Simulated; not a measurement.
# SbBaF6, r2SCAN with spin-orbit coupling: a self-consistent calculation at fixed positions

Program: an electronic-structure code (development build), plane waves with its own PAW datasets. The cell is a known structure type with other elements put in, at an estimated volume. It was generated, and needn't be a real material.

## Input

Lengths are in Å, energies in eV and positions fractional. Keys for the starting density, mixing and convergence are left out.

```yaml
crystal:
  lattice:
    - [4.937914, 0.0, 0.0]
    - [-0.688936, 4.889619, 0.0]
    - [-0.688936, -0.792806, 4.824915]
  atoms:
    - { symbol: Sb, position: [0.0, 0.0, 0.0] }
    - { symbol: Ba, position: [0.5, 0.5, 0.5] }
    - { symbol: F, position: [0.741, 0.741, 0.086] }
    - { symbol: F, position: [0.086, 0.741, 0.741] }
    - { symbol: F, position: [0.741, 0.086, 0.741] }
    - { symbol: F, position: [0.259, 0.259, 0.914] }
    - { symbol: F, position: [0.259, 0.914, 0.259] }
    - { symbol: F, position: [0.914, 0.259, 0.259] }
kpoints:
  mp_grid: { grid: [4, 4, 4], shift: [0.0, 0.0, 0.0] }
magnetization:
  noncollinear: true
  spin_orbit: true
scf:
  occupations: { method: fermi_dirac }
hamiltonian:
  pseudopotentials: { kind: paw_fr }
  xc: r2scan
basis:
  ecutwfc: 500
```

## Result

- Free energy: -17301.1350 eV per cell, -2162.6419 eV per atom (its zero depends on the PAW datasets)
- Energy extrapolated to zero smearing: -17301.0942 eV per cell
- Valence electrons: 67
- k-points at the start of the run: 13
- Spin: spinor wavefunctions, with every site's spin moment under 0.01 μB

Electrons near each atom are the smooth valence density's integral over a sphere (radii in Å: Sb 1.40, Ba 1.40, F 0.96). The spheres may overlap, only waves up to 11 Å⁻¹ are summed, and the values aren't ionic charges.

| Atom | Electrons |
|---|---|
| Sb 1 | 15.50 |
| Ba 2 | 7.29 |
| F 3 | 6.86 |
| F 4 | 6.86 |
| F 5 | 6.86 |
| F 6 | 6.86 |
| F 7 | 6.86 |
| F 8 | 6.86 |

Long-wave Fourier components of the smooth valence density, as its integral over the cell times exp(-iG·r), in electrons:

| h k l | d, Å | Re | Im |
|---|---|---|---|
| 0 0 1 | 4.825 | 14.9 | 0.00 |
| 0 1 0 | 4.825 | 14.9 | 0.00 |
| 1 0 0 | 4.825 | 14.9 | 0.00 |
| 0 1 -1 | 3.727 | 13.3 | 0.00 |
| 1 0 -1 | 3.727 | 13.3 | 0.00 |
| 1 -1 0 | 3.727 | 13.3 | 0.00 |
| 0 1 1 | 3.165 | 12.1 | 0.00 |
| 1 0 1 | 3.165 | 12.1 | 0.00 |
| 1 1 0 | 3.165 | 12.1 | 0.00 |
| 1 1 -1 | 2.950 | 15.3 | 0.00 |
| 1 -1 1 | 2.950 | 15.3 | 0.00 |
| 1 -1 -1 | 2.950 | 15.3 | 0.00 |
| 1 1 1 | 2.421 | -21.0 | 0.00 |
| 0 0 2 | 2.413 | -5.15 | 0.00 |

This state isn't known to be the ground state.
